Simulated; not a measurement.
# Ge2Cl5BrRb2, PBE: a self-consistent calculation at fixed positions

Program: an electronic-structure code (development build), plane waves with its own PAW datasets. The cell is a crystal's, with a point defect. It was generated, and needn't be a real material.

## Input

Lengths are in Å, energies in eV and positions fractional. Keys for the starting density, mixing and convergence are left out.

```yaml
crystal:
  lattice:
    - [8.126028, -0.139274, -0.072546]
    - [-0.121019, 7.179938, -0.095689]
    - [-1.710493, -0.04828, 5.928129]
  atoms:
    - { symbol: Ge, position: [0.111805, 0.238201, 0.095084] }
    - { symbol: Ge, position: [0.891825, 0.74622, 0.923753] }
    - { symbol: Cl, position: [0.138141, 0.240135, 0.684113] }
    - { symbol: Br, position: [0.897824, 0.754615, 0.35558] }
    - { symbol: Cl, position: [0.322711, 0.994023, 0.173471] }
    - { symbol: Cl, position: [0.678701, 0.511188, 0.811006] }
    - { symbol: Cl, position: [0.673089, 0.984472, 0.79907] }
    - { symbol: Cl, position: [0.335753, 0.487822, 0.193966] }
    - { symbol: Rb, position: [0.717488, 0.249889, 0.330737] }
    - { symbol: Rb, position: [0.283028, 0.751211, 0.680002] }
kpoints:
  mp_grid: { grid: [3, 3, 3], shift: [0.0, 0.0, 0.0] }
magnetization:
  spin_polarized: false
scf:
  occupations: { method: fermi_dirac }
  lower_state_search: "off"
hamiltonian:
  pseudopotentials: { kind: paw }
  xc: pbe
basis:
  ecutwfc: 420
```

## Result

- Free energy: -23317.8172 eV per cell, -2331.7817 eV per atom (its zero depends on the PAW datasets)
- Energy extrapolated to zero smearing: -23317.8172 eV per cell
- Valence electrons: 88
- k-points at the start of the run: 14
- Spin: not polarised

Electrons near each atom are the smooth valence density's integral over a sphere (radii in Å: Ge 1.40, Cl 1.28, Br 1.40, Rb 1.40). The spheres may overlap, only waves up to 11 Å⁻¹ are summed, and the values aren't ionic charges.

| Atom | Electrons |
|---|---|
| Ge 1 | 12.44 |
| Ge 2 | 12.55 |
| Cl 3 | 6.15 |
| Br 4 | 6.06 |
| Cl 5 | 6.18 |
| Cl 6 | 6.20 |
| Cl 7 | 6.17 |
| Cl 8 | 6.17 |
| Rb 9 | 7.43 |
| Rb 10 | 7.45 |

Long-wave Fourier components of the smooth valence density, as its integral over the cell times exp(-iG·r), in electrons:

| h k l | d, Å | Re | Im |
|---|---|---|---|
| 1 0 0 | 7.783 | 14.0 | -1.23 |
| 0 1 0 | 7.175 | 1.31 | 0.65 |
| 0 0 1 | 5.911 | 17.5 | 0.34 |
| 1 0 -1 | 5.532 | 17.4 | -0.20 |
| 1 -1 0 | 5.384 | 11.8 | -1.79 |
| 1 1 0 | 5.173 | -9.63 | -0.79 |
| 0 1 -1 | 4.623 | 15.4 | 0.42 |
| 0 1 1 | 4.503 | -14.3 | 0.52 |
| 1 -1 -1 | 4.388 | 14.4 | -1.00 |
| 1 1 -1 | 4.373 | -14.3 | 0.09 |
| 1 0 1 | 4.167 | 0.88 | -1.28 |
| 2 0 0 | 3.891 | -16.2 | -0.36 |
| 2 0 -1 | 3.786 | -3.03 | 3.03 |
| 1 -1 1 | 3.668 | 14.5 | -1.18 |

This state isn't known to be the ground state.
